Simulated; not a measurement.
# H3LiEu, revPBE0: a self-consistent calculation at fixed positions

Program: an electronic-structure code (development build), plane waves with its own PAW datasets. The cell matches entry 1521435 of the Crystallography Open Database, at 0.976 times its volume per atom.

## Input

Lengths are in Å, energies in eV and positions fractional. Keys for the starting density, mixing and convergence are left out.

```yaml
crystal:
  lattice:
    - [3.757132, 0.0, 0.0]
    - [0.0, 3.757132, 0.0]
    - [0.0, 0.0, 3.757132]
  atoms:
    - { symbol: H, position: [0.5, 0.0, 0.0] }
    - { symbol: H, position: [0.0, 0.5, 0.0] }
    - { symbol: H, position: [0.0, 0.0, 0.5] }
    - { symbol: Li, position: [0.0, 0.0, 0.0] }
    - { symbol: Eu, position: [0.5, 0.5, 0.5] }
kpoints:
  mp_grid: { grid: [3, 3, 3], shift: [0, 0, 0] }
magnetization:
  spin_polarized: false
scf:
  occupations: { method: fermi_dirac }
hamiltonian:
  pseudopotentials: { kind: paw }
  xc: revpbe0
basis:
  ecutwfc: 420
```

## Result

The hybrid ran on the mesh above. Its free energy and density were then corrected to a 5×5×5 mesh, by adding the change that a revPBE run showed between the two meshes.

- Free energy: -9019.7585 eV per cell, -1803.9517 eV per atom (its zero depends on the PAW datasets)
- Valence electrons: 23
- Spin: not polarised

Electrons near each atom are the smooth valence density's integral over a sphere (radii in Å: H 0.66, Li 1.40, Eu 1.40). The spheres may overlap, only waves up to 11 Å⁻¹ are summed, and the values aren't ionic charges.

| Atom | Electrons |
|---|---|
| H 1 | 0.64 |
| H 2 | 0.64 |
| H 3 | 0.64 |
| Li 4 | 3.15 |
| Eu 5 | 14.56 |

Long-wave Fourier components of the smooth valence density, as its integral over the cell times exp(-iG·r), in electrons:

| h k l | d, Å | Re | Im |
|---|---|---|---|
| 0 0 1 | 3.757 | -8.35 | 0.00 |
| 0 1 0 | 3.757 | -8.35 | 0.00 |
| 1 0 0 | 3.757 | -8.37 | 0.00 |
| 0 1 1 | 2.657 | 9.48 | 0.00 |
| 0 1 -1 | 2.657 | 9.49 | 0.00 |
| 1 0 1 | 2.657 | 9.51 | 0.00 |
| 1 0 -1 | 2.657 | 9.50 | 0.00 |
| 1 1 0 | 2.657 | 9.50 | 0.00 |
| 1 -1 0 | 2.657 | 9.51 | 0.00 |
| 1 1 1 | 2.169 | -6.58 | 0.00 |
| 1 1 -1 | 2.169 | -6.58 | 0.00 |
| 1 -1 1 | 2.169 | -6.58 | 0.00 |
| 1 -1 -1 | 2.169 | -6.58 | 0.00 |
| 0 0 2 | 1.879 | 8.03 | 0.00 |

A later search on this cell and these settings reached a state 21 meV per atom lower, so the state above isn't the ground state.
